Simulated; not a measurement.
# CuAs, HSE06: a self-consistent calculation at fixed positions

Program: an electronic-structure code (development build), plane waves with its own PAW datasets. The cell is a known structure type with other elements put in, then strained and with its atoms displaced. It was generated, and needn't be a real material.

## Input

Lengths are in Å, energies in eV and positions fractional. Keys for the starting density, mixing and convergence are left out.

```yaml
crystal:
  lattice:
    - [-0.039124, 2.63809, 2.61055]
    - [2.400761, 0.01841, 2.553015]
    - [2.380453, 2.560247, 0.038718]
  atoms:
    - { symbol: Cu, position: [0.035653, 0.120047, 0.03097] }
    - { symbol: As, position: [0.502387, 0.534756, 0.439604] }
kpoints:
  mp_grid: { grid: [4, 4, 4], shift: [0, 0, 0] }
magnetization:
  spin_polarized: false
scf:
  occupations: { method: fermi_dirac }
hamiltonian:
  pseudopotentials: { kind: paw }
  xc: hse06
basis:
  ecutwfc: 420
```

## Result

The hybrid ran on the mesh above. Its free energy and density were then corrected to a 6×6×6 mesh, by adding the change that a PBE run showed between the two meshes.

- Free energy: -11480.0187 eV per cell, -5740.0093 eV per atom (its zero depends on the PAW datasets)
- Valence electrons: 34
- k-points at the start of the run: 36
- Spin: not polarised

Electrons near each atom are the smooth valence density's integral over a sphere (radii in Å: Cu 1.40, As 1.40). The spheres may overlap, only waves up to 11 Å⁻¹ are summed, and the values aren't ionic charges.

| Atom | Electrons |
|---|---|
| Cu 1 | 19.05 |
| As 2 | 14.30 |

Long-wave Fourier components of the smooth valence density, as its integral over the cell times exp(-iG·r), in electrons:

| h k l | d, Å | Re | Im |
|---|---|---|---|
| 1 0 0 | 2.972 | 4.21 | -3.07 |
| 1 1 1 | 2.909 | -4.20 | -14.7 |
| 0 1 0 | 2.887 | 0.90 | -7.73 |
| 0 0 1 | 2.856 | 4.98 | -6.38 |
| 1 0 1 | 2.588 | 20.7 | -2.33 |
| 1 1 0 | 2.561 | 16.2 | -13.2 |
| 0 1 1 | 2.410 | 15.8 | -9.23 |
| 2 1 1 | 1.855 | 8.39 | -9.68 |
| 0 1 -1 | 1.787 | 14.0 | -9.07 |
| 1 -1 0 | 1.785 | 15.1 | 6.51 |
| 1 0 -1 | 1.761 | 15.9 | -2.67 |
| 1 2 1 | 1.749 | 2.60 | -9.93 |
| 1 1 2 | 1.743 | 7.35 | -6.80 |
| 2 0 1 | 1.576 | 2.20 | -7.30 |

This state isn't known to be the ground state.
